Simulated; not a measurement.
# O6Sr4Cu2, r2SCAN: a self-consistent calculation at fixed positions

Program: an electronic-structure code (development build), plane waves with its own PAW datasets. The cell matches entry 1530992 of the Crystallography Open Database, at 0.991 times its volume per atom.

## Input

Lengths are in Å, energies in eV and positions fractional. Keys for the starting density, mixing and convergence are left out.

```yaml
crystal:
  lattice:
    - [0.0, 0.0, 3.49247183]
    - [12.67735772, 0.0, 0.0]
    - [0.0, 3.90390798, 0.0]
  atoms:
    - { symbol: O, position: [0.0, 0.0, 0.0] }
    - { symbol: O, position: [0.5, 0.5, 0.5] }
    - { symbol: Sr, position: [0.0, 0.3521, 0.5] }
    - { symbol: Sr, position: [0.5, 0.8521, 0.0] }
    - { symbol: Sr, position: [0.0, 0.6479, 0.5] }
    - { symbol: Sr, position: [0.5, 0.1479, 0.0] }
    - { symbol: Cu, position: [0.0, 0.0, 0.5] }
    - { symbol: Cu, position: [0.5, 0.5, 0.0] }
    - { symbol: O, position: [0.0, 0.1547, 0.5] }
    - { symbol: O, position: [0.5, 0.6547, 0.0] }
    - { symbol: O, position: [0.0, 0.8453, 0.5] }
    - { symbol: O, position: [0.5, 0.3453, 0.0] }
kpoints:
  mp_grid: { grid: [5, 2, 5], shift: [0.0, 0.5, 0.5] }
magnetization:
  spin_polarized: true
scf:
  occupations: { method: gaussian, width: 0.0352 }
hamiltonian:
  pseudopotentials: { kind: paw }
  xc: r2scan
basis:
  ecutwfc: 500
```

## Result

- Free energy: -30906.4864 eV per cell, -2575.5405 eV per atom (its zero depends on the PAW datasets)
- Energy extrapolated to zero smearing: -30906.4843 eV per cell
- Valence electrons: 114
- k-points at the start of the run: 9
- Spin: collinear
- Total spin moment of the cell: about 0.4 μB

Electrons near each atom are the smooth valence density's integral over a sphere (radii in Å: O 0.95, Sr 1.40, Cu 1.40). The spheres may overlap, only waves up to 11 Å⁻¹ are summed, and the values aren't ionic charges. The spin moments are the program's own, from other spheres that don't overlap.

| Atom | Electrons | Spin moment, μB |
|---|---|---|
| O 1 | 5.71 | 0.04 |
| O 2 | 5.71 | 0.04 |
| Sr 3 | 8.13 | 0.00 |
| Sr 4 | 8.13 | 0.00 |
| Sr 5 | 8.13 | 0.00 |
| Sr 6 | 8.13 | 0.00 |
| Cu 7 | 19.09 | 0.13 |
| Cu 8 | 19.09 | 0.13 |
| O 9 | 5.67 | 0.02 |
| O 10 | 5.67 | 0.02 |
| O 11 | 5.67 | 0.02 |
| O 12 | 5.67 | 0.02 |

Long-wave Fourier components of the smooth valence density, as its integral over the cell times exp(-iG·r), in electrons:

| h k l | d, Å | Re | Im |
|---|---|---|---|
| 0 2 0 | 6.339 | 29.2 | 0.00 |
| 0 1 1 | 3.731 | -18.7 | 0.00 |
| 0 1 -1 | 3.731 | -18.7 | 0.00 |
| 1 1 0 | 3.367 | 38.4 | 0.00 |
| 1 -1 0 | 3.367 | 38.4 | 0.00 |
| 0 4 0 | 3.169 | 8.20 | 0.00 |
| 0 3 1 | 2.868 | -18.7 | 0.00 |
| 0 3 -1 | 2.868 | -18.7 | 0.00 |
| 1 3 0 | 2.692 | 34.7 | 0.00 |
| 1 -3 0 | 2.692 | 34.7 | 0.00 |
| 1 0 1 | 2.603 | -50.7 | 0.00 |
| 1 0 -1 | 2.603 | -50.7 | 0.00 |
| 1 2 1 | 2.408 | -8.73 | 0.00 |
| 1 2 -1 | 2.408 | -8.73 | 0.00 |

This state isn't known to be the ground state.
